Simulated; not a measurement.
# CsF3Hg, PBE: a self-consistent calculation at fixed positions

Program: an electronic-structure code (development build), plane waves with its own PAW datasets. The cell is a crystal's, with a point defect. It was generated, and needn't be a real material.

## Input

Lengths are in Å, energies in eV and positions fractional. Keys for the starting density, mixing and convergence are left out.

```yaml
crystal:
  lattice:
    - [4.598074, -0.000641, 0.003128]
    - [-0.000641, 4.5896, -0.00148]
    - [0.003128, -0.00148, 4.584597]
  atoms:
    - { symbol: Cs, position: [0.992861, 0.008043, 0.985675] }
    - { symbol: F, position: [0.476373, 0.509095, 0.533242] }
    - { symbol: F, position: [0.996218, 0.544061, 0.517574] }
    - { symbol: Hg, position: [0.481095, 0.983827, 0.452928] }
    - { symbol: F, position: [0.468673, 0.51395, 0.018405] }
kpoints:
  mp_grid: { grid: [4, 4, 4], shift: [0.5, 0.0, 0.5] }
magnetization:
  spin_polarized: false
scf:
  occupations: { method: fermi_dirac }
  lower_state_search: "off"
hamiltonian:
  pseudopotentials: { kind: paw }
  xc: pbe
basis:
  ecutwfc: 420
```

## Result

- Free energy: -21905.9470 eV per cell, -4381.1894 eV per atom (its zero depends on the PAW datasets)
- Energy extrapolated to zero smearing: -21905.8768 eV per cell
- Valence electrons: 50
- k-points at the start of the run: 32
- Spin: not polarised

Electrons near each atom are the smooth valence density's integral over a sphere (radii in Å: Cs 1.40, F 0.96, Hg 1.40). The spheres may overlap, only waves up to 11 Å⁻¹ are summed, and the values aren't ionic charges.

| Atom | Electrons |
|---|---|
| Cs 1 | 6.70 |
| F 2 | 6.52 |
| F 3 | 6.56 |
| Hg 4 | 18.37 |
| F 5 | 6.55 |

Long-wave Fourier components of the smooth valence density, as the integral over the cell of the density times exp(-iG·r), in electrons:

| h k l | d, Å | Re | Im |
|---|---|---|---|
| 1 0 0 | 4.598 | -16.6 | -3.68 |
| 0 1 0 | 4.590 | 2.22 | 4.02 |
| 0 0 1 | 4.585 | -16.1 | -2.91 |
| 1 -1 0 | 3.249 | -4.30 | 1.11 |
| 1 0 1 | 3.249 | 9.72 | 5.49 |
| 1 1 0 | 3.248 | -3.75 | -0.34 |
| 0 1 -1 | 3.245 | -4.11 | 1.84 |
| 1 0 -1 | 3.244 | 10.6 | -3.07 |
| 0 1 1 | 3.243 | -3.67 | -7.47 |
| 1 -1 1 | 2.652 | 17.8 | 5.73 |
| 1 1 1 | 2.651 | 16.8 | 4.44 |
| 1 1 -1 | 2.650 | 18.6 | -2.14 |
| 1 -1 -1 | 2.649 | 17.7 | -1.03 |
| 2 0 0 | 2.299 | 23.6 | 5.60 |

This state isn't known to be the ground state.
